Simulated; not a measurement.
# Sb2Ho6Fe, PBE: a self-consistent calculation at fixed positions

Program: an electronic-structure code (development build), plane waves with its own PAW datasets. The cell is strained, with displaced atoms. It was generated, and needn't be a real material.

## Input

Lengths are in Å, energies in eV and positions fractional. Keys for the starting density, mixing and convergence are left out.

```yaml
crystal:
  lattice:
    - [8.173771, -0.05792, 0.045086]
    - [-4.137046, 7.038461, 0.082633]
    - [0.023087, 0.062188, 4.170725]
  atoms:
    - { symbol: Sb, position: [0.305753, 0.653665, 0.972628] }
    - { symbol: Sb, position: [0.680227, 0.330314, 0.992738] }
    - { symbol: Ho, position: [0.602471, 0.989289, 0.488516] }
    - { symbol: Ho, position: [0.411641, 0.405585, 0.449914] }
    - { symbol: Ho, position: [0.976244, 0.599332, 0.499011] }
    - { symbol: Fe, position: [0.986743, 0.960564, 0.490115] }
    - { symbol: Ho, position: [0.248751, 0.012324, 0.019668] }
    - { symbol: Ho, position: [0.734786, 0.75451, 0.997697] }
    - { symbol: Ho, position: [0.967116, 0.238702, 0.01701] }
kpoints:
  mp_grid: { grid: [3, 3, 4], shift: [0.5, 0.5, 0.5] }
magnetization:
  spin_polarized: false
scf:
  occupations: { method: fermi_dirac }
  lower_state_search: "off"
hamiltonian:
  pseudopotentials: { kind: paw }
  xc: pbe
basis:
  ecutwfc: 420
```

## Result

- Free energy: -85355.6205 eV per cell, -9483.9578 eV per atom (its zero depends on the PAW datasets)
- Energy extrapolated to zero smearing: -85353.6351 eV per cell
- Valence electrons: 172
- k-points at the start of the run: 18
- Spin: not polarised

Electrons near each atom are the smooth valence density's integral over a sphere (radii in Å: Sb 1.40, Ho 1.40, Fe 1.40). The spheres may overlap, only waves up to 11 Å⁻¹ are summed, and the values aren't ionic charges.

| Atom | Electrons |
|---|---|
| Sb 1 | 13.27 |
| Sb 2 | 13.36 |
| Ho 3 | 18.98 |
| Ho 4 | 18.94 |
| Ho 5 | 18.99 |
| Fe 6 | 15.53 |
| Ho 7 | 19.01 |
| Ho 8 | 19.07 |
| Ho 9 | 19.05 |

Long-wave Fourier components of the smooth valence density, as its integral over the cell times exp(-iG·r), in electrons:

| h k l | d, Å | Re | Im |
|---|---|---|---|
| 1 -1 0 | 7.105 | 8.11 | -1.71 |
| 1 0 0 | 7.016 | 9.10 | 8.87 |
| 0 1 0 | 7.007 | 9.08 | 3.34 |
| 0 0 1 | 4.169 | 9.49 | -8.25 |
| 2 -1 0 | 4.086 | -10.5 | -7.45 |
| 1 -2 0 | 4.081 | 1.54 | -2.80 |
| 1 1 0 | 4.030 | 0.30 | 4.57 |
| 0 1 1 | 3.631 | -2.58 | -7.78 |
| 1 0 1 | 3.624 | 0.16 | -0.28 |
| 1 -1 -1 | 3.604 | -1.12 | 10.8 |
| 1 -1 1 | 3.587 | -3.12 | -0.47 |
| 2 -2 0 | 3.552 | 8.18 | -7.88 |
| 1 0 -1 | 3.546 | 4.64 | -3.40 |
| 0 1 -1 | 3.537 | 8.01 | -5.53 |

This state isn't known to be the ground state.
